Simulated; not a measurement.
# Hf, LDA with spin-orbit coupling: a self-consistent calculation at fixed positions

Program: an electronic-structure code (development build), plane waves with its own PAW datasets. The cell is a known structure type with other elements put in, at an estimated volume. It was generated, and needn't be a real material.

## Input

Lengths are in Å, energies in eV and positions fractional. Keys for the starting density, mixing and convergence are left out.

```yaml
crystal:
  lattice:
    - [0.0, 2.003442, 2.003442]
    - [2.003442, 0.0, 2.003442]
    - [2.003442, 2.003442, 0.0]
  atoms:
    - { symbol: Hf, position: [0.0, 0.0, 0.0] }
kpoints:
  mp_grid: { grid: [8, 8, 8], shift: [0.0, 0.0, 0.0] }
magnetization:
  noncollinear: true
  spin_orbit: true
scf:
  occupations: { method: fermi_dirac, width: 0.012 }
hamiltonian:
  pseudopotentials: { kind: paw_fr }
  xc: lda
basis:
  ecutwfc: 420
```

## Result

- Free energy: -15494.0681 eV per cell, -15494.0681 eV per atom (its zero depends on the PAW datasets)
- Energy extrapolated to zero smearing: -15494.0673 eV per cell
- Valence electrons: 26
- k-points at the start of the run: 29
- Spin: spinor wavefunctions, with every site's spin moment under 0.01 μB

Electrons near each atom are the smooth valence density's integral over a sphere (radii in Å: Hf 1.40). The spheres may overlap, only waves up to 11 Å⁻¹ are summed, and the values aren't ionic charges.

| Atom | Electrons |
|---|---|
| Hf 1 | 24.74 |

Long-wave Fourier components of the smooth valence density, as its integral over the cell times exp(-iG·r), in electrons:

| h k l | d, Å | Re | Im |
|---|---|---|---|
| 0 0 1 | 2.313 | 14.2 | 0.00 |
| 0 1 0 | 2.313 | 14.2 | 0.00 |
| 1 0 0 | 2.313 | 14.2 | 0.00 |
| 1 1 1 | 2.313 | 14.2 | 0.00 |
| 0 1 1 | 2.003 | 12.1 | 0.00 |
| 1 0 1 | 2.003 | 12.1 | 0.00 |
| 1 1 0 | 2.003 | 12.1 | 0.00 |
| 0 1 -1 | 1.417 | 6.95 | 0.00 |
| 1 0 -1 | 1.417 | 6.95 | 0.00 |
| 1 1 2 | 1.417 | 6.95 | 0.00 |
| 1 2 1 | 1.417 | 6.95 | 0.00 |
| 1 -1 0 | 1.417 | 6.95 | 0.00 |
| 2 1 1 | 1.417 | 6.95 | 0.00 |
| 0 1 2 | 1.208 | 4.55 | 0.00 |

This state isn't known to be the ground state.
